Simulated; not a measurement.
# Rb3F6Tl, a composed functional: a self-consistent calculation at fixed positions

Program: an electronic-structure code (development build), plane waves with its own PAW datasets. The cell matches entry 1529657 of the Crystallography Open Database, at 1.008 times its volume per atom.

## Input

Lengths are in Å, energies in eV and positions fractional. Keys for the starting density, mixing and convergence are left out.

```yaml
crystal:
  lattice:
    - [0.0, 6.547004, 0.0]
    - [6.547004, 0.0, 0.0]
    - [3.273502, 3.273502, -4.727278]
  atoms:
    - { symbol: Rb, position: [0.5, 0.5, 0.0] }
    - { symbol: F, position: [0.21, 0.21, 0.58] }
    - { symbol: F, position: [0.79, 0.79, 0.42] }
    - { symbol: Rb, position: [0.75, 0.25, 0.5] }
    - { symbol: Rb, position: [0.25, 0.75, 0.5] }
    - { symbol: F, position: [0.0, 0.29, 0.0] }
    - { symbol: F, position: [0.29, 0.0, 0.0] }
    - { symbol: F, position: [0.0, 0.71, 0.0] }
    - { symbol: F, position: [0.71, 0.0, 0.0] }
    - { symbol: Tl, position: [0.0, 0.0, 0.0] }
kpoints:
  mp_grid: { grid: [2, 2, 2], shift: [0, 0, 0] }
magnetization:
  spin_polarized: false
scf:
  occupations: { method: cold, width: 0.0232 }
hamiltonian:
  pseudopotentials: { kind: paw }
  xc: { preset: r2scan0, exx: 0.116 }
basis:
  ecutwfc: 500
```

## Result

The hybrid ran on the mesh above. Its free energy and density were then corrected to a 4×4×4 mesh, by adding the change that an r2SCAN run showed between the two meshes.

- Free energy: -26152.8945 eV per cell, -2615.2894 eV per atom (its zero depends on the PAW datasets)
- Valence electrons: 82
- k-points at the start of the run: 4
- Spin: not polarised

Electrons near each atom are the smooth valence density's integral over a sphere (radii in Å: Rb 1.40, F 0.96, Tl 1.40). The spheres may overlap, only waves up to 11 Å⁻¹ are summed, and the values aren't ionic charges.

| Atom | Electrons |
|---|---|
| Rb 1 | 7.44 |
| F 2 | 6.80 |
| F 3 | 6.80 |
| Rb 4 | 7.47 |
| Rb 5 | 7.47 |
| F 6 | 6.84 |
| F 7 | 6.84 |
| F 8 | 6.84 |
| F 9 | 6.84 |
| Tl 10 | 12.64 |

Long-wave Fourier components of the smooth valence density, as its integral over the cell times exp(-iG·r), in electrons:

| h k l | d, Å | Re | Im |
|---|---|---|---|
| 0 1 0 | 5.383 | 16.9 | 0.00 |
| 0 1 1 | 5.383 | 16.9 | 0.00 |
| 1 0 0 | 5.383 | 16.9 | 0.00 |
| 1 0 1 | 5.383 | 16.9 | 0.00 |
| 0 0 1 | 4.727 | 18.0 | 0.00 |
| 1 1 1 | 4.629 | 9.72 | 0.00 |
| 1 -1 0 | 4.629 | 9.72 | 0.00 |
| 1 1 0 | 3.308 | 5.46 | 0.00 |
| 1 1 2 | 3.308 | 5.46 | 0.00 |
| 1 -1 1 | 3.308 | 5.46 | 0.00 |
| 1 -1 -1 | 3.308 | 5.46 | 0.00 |
| 0 2 1 | 3.273 | 34.7 | 0.00 |
| 2 0 1 | 3.273 | 34.7 | 0.00 |
| 0 1 2 | 2.840 | 3.39 | 0.00 |

This state isn't known to be the ground state.
